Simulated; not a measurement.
# H2SeTi2Sb2Ni2, r2SCAN +U: a self-consistent calculation at fixed positions

Program: an electronic-structure code (development build), plane waves with its own PAW datasets. The cell is a stack of two films. It was generated, and needn't be a real material.

## Input

Lengths are in Å, energies in eV and positions fractional. Keys for the starting density, mixing and convergence are left out.

```yaml
crystal:
  lattice:
    - [4.242231, -0.042749, 0.01222]
    - [2.158138, -3.666317, 0.029013]
    - [0.0309, -0.066871, 10.629127]
  atoms:
    - { symbol: H, position: [0.494855, 0.310424, 0.135225] }
    - { symbol: H, position: [0.143802, 0.008929, 0.292849] }
    - { symbol: Se, position: [0.14136, 0.978302, 0.024903] }
    - { symbol: Ti, position: [0.014359, 0.054185, 0.522992], spin: 1.0 }
    - { symbol: Ti, position: [0.354139, 0.379396, 0.834679], spin: -1.0 }
    - { symbol: Sb, position: [0.360556, 0.379789, 0.601476] }
    - { symbol: Sb, position: [0.695604, 0.719359, 0.925127] }
    - { symbol: Ni, position: [0.677717, 0.722976, 0.44651], spin: 2.0 }
    - { symbol: Ni, position: [0.000251, 0.078906, 0.737795], spin: -2.0 }
kpoints:
  mp_grid: { grid: [5, 5, 2], shift: [0.5, 0.0, 0.0] }
magnetization:
  spin_polarized: true
scf:
  occupations: { method: fermi_dirac }
hamiltonian:
  pseudopotentials: { kind: paw }
  xc: r2scan
  hubbard:
    projectors: atomic
    sites:
      - { species: Ni, l: d, u: 6.06, j: 0.55 }
      - { species: Ti, l: d, u: 5.01, j: 0.74 }
basis:
  ecutwfc: 500
```

## Result

- Free energy: -35189.3028 eV per cell, -3909.9225 eV per atom (its zero depends on the PAW datasets)
- Energy extrapolated to zero smearing: -35189.2562 eV per cell
- Valence electrons: 108
- k-points at the start of the run: 26
- Spin: collinear
- Total spin moment of the cell: about 1.5 μB

Electrons near each atom are the smooth valence density's integral over a sphere (radii in Å: H 0.66, Se 1.40, Ti 1.40, Sb 1.40, Ni 1.38). The spheres may overlap, only waves up to 11 Å⁻¹ are summed, and the values aren't ionic charges. The spin moments are the program's own, from other spheres that don't overlap.

| Atom | Electrons | Spin moment, μB |
|---|---|---|
| H 1 | 0.47 | 0.64 |
| H 2 | 0.51 | -0.13 |
| Se 3 | 15.19 | -0.02 |
| Ti 4 | 11.27 | 1.27 |
| Ti 5 | 11.25 | -1.45 |
| Sb 6 | 13.53 | -0.05 |
| Sb 7 | 13.53 | 0.06 |
| Ni 8 | 17.31 | 1.01 |
| Ni 9 | 17.87 | -0.03 |

Long-wave Fourier components of the smooth valence density, as its integral over the cell times exp(-iG·r), in electrons:

| h k l | d, Å | Re | Im |
|---|---|---|---|
| 0 0 1 | 10.628 | -6.60 | 34.0 |
| 0 0 2 | 5.314 | 24.2 | 6.88 |
| 1 1 0 | 3.699 | 8.04 | -14.1 |
| 0 1 0 | 3.644 | 15.5 | 2.79 |
| 1 0 0 | 3.634 | 8.99 | -2.51 |
| 0 0 3 | 3.543 | -4.57 | -8.75 |
| 1 1 1 | 3.505 | -3.52 | 6.94 |
| 1 1 -1 | 3.481 | 11.1 | -14.7 |
| 0 1 1 | 3.461 | 22.2 | 4.36 |
| 1 0 -1 | 3.440 | -4.81 | -16.5 |
| 1 0 1 | 3.437 | 11.5 | -2.10 |
| 0 1 -1 | 3.434 | -10.0 | 0.01 |
| 1 1 2 | 3.052 | -3.90 | -32.8 |
| 0 1 2 | 3.023 | -16.4 | 14.3 |

This state isn't known to be the ground state.
